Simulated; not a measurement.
# Cr2Ce2Cl4O2, r2SCAN: a self-consistent calculation at fixed positions

Program: an electronic-structure code (development build), plane waves with its own PAW datasets. The cell is a known structure type with other elements put in, then strained and with its atoms displaced. It was generated, and needn't be a real material.

## Input

Lengths are in Å, energies in eV and positions fractional. Keys for the starting density, mixing and convergence are left out.

```yaml
crystal:
  lattice:
    - [-0.125117, -0.048164, 3.90961]
    - [0.107343, -8.172948, 0.103088]
    - [5.881067, -0.094573, 1.76022]
  atoms:
    - { symbol: Cr, position: [0.518321, 0.493976, 0.004895] }
    - { symbol: Cr, position: [0.969785, 0.014137, 0.001223] }
    - { symbol: Ce, position: [0.258767, 0.786496, 0.476877] }
    - { symbol: Ce, position: [0.723791, 0.195086, 0.533074] }
    - { symbol: Cl, position: [0.567621, 0.80249, 0.909259] }
    - { symbol: Cl, position: [0.476445, 0.194913, 0.059924] }
    - { symbol: O, position: [0.891917, 0.936556, 0.335965] }
    - { symbol: O, position: [0.099746, 0.064504, 0.684713] }
    - { symbol: Cl, position: [0.863136, 0.539356, 0.281973] }
    - { symbol: Cl, position: [0.128223, 0.460864, 0.755826] }
kpoints:
  mp_grid: { grid: [5, 3, 3], shift: [0.5, 0.5, 0.5] }
magnetization:
  spin_polarized: false
scf:
  occupations: { method: methfessel_paxton, width: 0.0691 }
  lower_state_search: standard
hamiltonian:
  pseudopotentials: { kind: paw }
  xc: r2scan
basis:
  ecutwfc: 500
```

## Result

- Free energy: -25426.0262 eV per cell, -2542.6026 eV per atom (its zero depends on the PAW datasets)
- Energy extrapolated to zero smearing: -25426.0297 eV per cell
- Valence electrons: 92
- k-points at the start of the run: 23
- Spin: not polarised

Electrons near each atom are the smooth valence density's integral over a sphere (radii in Å: Cr 1.40, Ce 1.40, Cl 1.28, O 0.95). The spheres may overlap, only waves up to 11 Å⁻¹ are summed, and the values aren't ionic charges.

| Atom | Electrons |
|---|---|
| Cr 1 | 13.19 |
| Cr 2 | 13.49 |
| Ce 3 | 9.30 |
| Ce 4 | 9.33 |
| Cl 5 | 6.27 |
| Cl 6 | 6.34 |
| O 7 | 5.71 |
| O 8 | 5.75 |
| Cl 9 | 6.29 |
| Cl 10 | 6.31 |

Long-wave Fourier components of the smooth valence density, as its integral over the cell times exp(-iG·r), in electrons:

| h k l | d, Å | Re | Im |
|---|---|---|---|
| 0 1 0 | 8.169 | 8.30 | -1.32 |
| 0 0 1 | 5.933 | 11.5 | 1.54 |
| 0 1 1 | 4.861 | -0.63 | -1.82 |
| 0 1 -1 | 4.742 | -9.46 | -3.77 |
| 0 2 0 | 4.085 | 18.8 | -2.65 |
| 1 0 0 | 3.781 | 4.13 | 4.82 |
| 1 0 1 | 3.637 | -1.75 | 3.17 |
| 1 1 0 | 3.454 | 23.9 | 2.00 |
| 1 -1 0 | 3.409 | 14.1 | 1.56 |
| 0 2 1 | 3.406 | 21.0 | -1.14 |
| 1 1 1 | 3.364 | 9.70 | -0.87 |
| 0 2 -1 | 3.324 | 18.2 | 0.61 |
| 1 -1 1 | 3.284 | 16.5 | 1.39 |
| 0 0 2 | 2.966 | 19.4 | 1.80 |

This state isn't known to be the ground state.
